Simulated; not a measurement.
# SrFeO2, PBE +U: a self-consistent calculation at fixed positions

Program: an electronic-structure code (development build), plane waves with its own PAW datasets. The cell is strained, with displaced atoms. It was generated, and needn't be a real material.

## Input

Lengths are in Å, energies in eV and positions fractional. Keys for the starting density, mixing and convergence are left out.

```yaml
crystal:
  lattice:
    - [3.946246, 0.009574, 0.004911]
    - [0.009574, 3.949145, 0.010347]
    - [0.004276, 0.009008, 3.425656]
  atoms:
    - { symbol: Sr, position: [0.491366, 0.505505, 0.525151] }
    - { symbol: Fe, position: [0.024133, 0.997909, 0.970219] }
    - { symbol: O, position: [0.522243, 0.919313, 0.966956] }
    - { symbol: O, position: [0.966873, 0.465583, 0.068511] }
kpoints:
  mp_grid: { grid: [5, 5, 5], shift: [0.0, 0.0, 0.0] }
magnetization:
  spin_polarized: true
scf:
  occupations: { method: fermi_dirac, width: 0.0408 }
hamiltonian:
  pseudopotentials: { kind: paw }
  xc: pbe
  hubbard:
    projectors: all-electron-ortho-atomic
    sites: [{ species: Fe, l: d, u_eff: 3.74 }]
basis:
  ecutwfc: 420
```

## Result

- Free energy: -9160.2018 eV per cell, -2290.0505 eV per atom (its zero depends on the PAW datasets)
- Energy extrapolated to zero smearing: -9160.2018 eV per cell
- Valence electrons: 38
- k-points at the start of the run: 63
- Spin: collinear
- Total spin moment of the cell: about 4.0 μB

Electrons near each atom are the smooth valence density's integral over a sphere (radii in Å: Sr 1.40, Fe 1.40, O 0.95). The spheres may overlap, only waves up to 11 Å⁻¹ are summed, and the values aren't ionic charges. The spin moments are the program's own, from other spheres that don't overlap.

| Atom | Electrons | Spin moment, μB |
|---|---|---|
| Sr 1 | 8.26 | 0.00 |
| Fe 2 | 15.76 | 3.21 |
| O 3 | 5.74 | 0.12 |
| O 4 | 5.71 | 0.14 |

Eigenvalues of the Hubbard occupation matrices (spin up; spin down):

- Fe 2 3d: 0.96 0.98 1.00 1.00 1.00; 0.05 0.06 0.10 0.21 0.90

Long-wave Fourier components of the smooth valence density, as its integral over the cell times exp(-iG·r), in electrons:

| h k l | d, Å | Re | Im |
|---|---|---|---|
| 0 1 0 | 3.949 | 6.08 | 1.76 |
| 1 0 0 | 3.946 | 6.43 | -0.48 |
| 0 0 1 | 3.426 | 15.7 | 2.04 |
| 1 1 0 | 2.798 | 7.08 | -4.80 |
| 1 -1 0 | 2.785 | 7.19 | 1.26 |
| 0 1 1 | 2.594 | 13.0 | 4.88 |
| 1 0 1 | 2.590 | 14.0 | -1.23 |
| 1 0 -1 | 2.584 | 12.9 | 1.20 |
| 0 1 -1 | 2.581 | 14.5 | -2.56 |
| 1 1 1 | 2.173 | 0.07 | -1.03 |
| 1 -1 -1 | 2.163 | 0.51 | -2.62 |
| 1 1 -1 | 2.161 | 0.27 | -6.46 |
| 1 -1 1 | 2.159 | 0.14 | 3.24 |
| 0 2 0 | 1.974 | 14.9 | 3.86 |

This state isn't known to be the ground state.
